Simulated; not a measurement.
# O2S2Pr2Cu2, PBE: a self-consistent calculation at fixed positions

Program: an electronic-structure code (development build), plane waves with its own PAW datasets. The cell is disordered. It was generated, and needn't be a real material.

## Input

Lengths are in Å, energies in eV and positions fractional. Keys for the starting density, mixing and convergence are left out.

```yaml
crystal:
  lattice:
    - [6.17259, 0.094789, -0.670184]
    - [-0.180209, 4.481998, -1.12383]
    - [-0.496536, -0.374145, 5.368922]
  atoms:
    - { symbol: O, position: [0.330985, 0.617041, 0.318975] }
    - { symbol: O, position: [0.396678, 0.839356, 0.118796] }
    - { symbol: S, position: [0.258379, 0.28897, 0.849445] }
    - { symbol: S, position: [0.118582, 0.992651, 0.420644] }
    - { symbol: Pr, position: [0.99011, 0.791358, 0.851775] }
    - { symbol: Pr, position: [0.690333, 0.359027, 0.18348] }
    - { symbol: Cu, position: [0.596303, 0.980755, 0.520051] }
    - { symbol: Cu, position: [0.515513, 0.544966, 0.695593] }
kpoints:
  mp_grid: { grid: [3, 4, 4], shift: [0.0, 0.0, 0.0] }
magnetization:
  spin_polarized: false
scf:
  occupations: { method: fermi_dirac }
  lower_state_search: "off"
hamiltonian:
  pseudopotentials: { kind: paw }
  xc: pbe
basis:
  ecutwfc: 420
```

## Result

- Free energy: -30054.7217 eV per cell, -3756.8402 eV per atom (its zero depends on the PAW datasets)
- Energy extrapolated to zero smearing: -30054.2444 eV per cell
- Valence electrons: 88
- k-points at the start of the run: 26
- Spin: not polarised

Electrons near each atom are the smooth valence density's integral over a sphere (radii in Å: O 0.95, S 1.32, Pr 1.40, Cu 1.40). The spheres may overlap, only waves up to 11 Å⁻¹ are summed, and the values aren't ionic charges.

| Atom | Electrons |
|---|---|
| O 1 | 5.45 |
| O 2 | 5.45 |
| S 3 | 5.36 |
| S 4 | 5.26 |
| Pr 5 | 10.43 |
| Pr 6 | 10.39 |
| Cu 7 | 18.50 |
| Cu 8 | 18.50 |

Long-wave Fourier components of the smooth valence density, as its integral over the cell times exp(-iG·r), in electrons:

| h k l | d, Å | Re | Im |
|---|---|---|---|
| 1 0 0 | 6.073 | -29.5 | 5.46 |
| 0 0 1 | 5.034 | -13.1 | 10.3 |
| 0 1 0 | 4.395 | -0.54 | 12.3 |
| 1 0 -1 | 4.347 | 18.5 | -2.64 |
| 0 1 -1 | 3.980 | -4.76 | 5.58 |
| 1 -1 0 | 3.672 | 2.74 | 5.05 |
| 1 0 1 | 3.530 | 15.3 | -12.0 |
| 1 1 -1 | 3.507 | 12.8 | -2.87 |
| 1 1 0 | 3.459 | 12.7 | 1.72 |
| 1 -1 1 | 3.175 | 2.85 | 6.68 |
| 2 0 0 | 3.036 | 17.3 | -14.3 |
| 0 1 1 | 2.895 | -14.4 | -8.96 |
| 2 0 -1 | 2.880 | -13.2 | -3.84 |
| 1 -1 -1 | 2.794 | 3.33 | -33.4 |

This state isn't known to be the ground state.
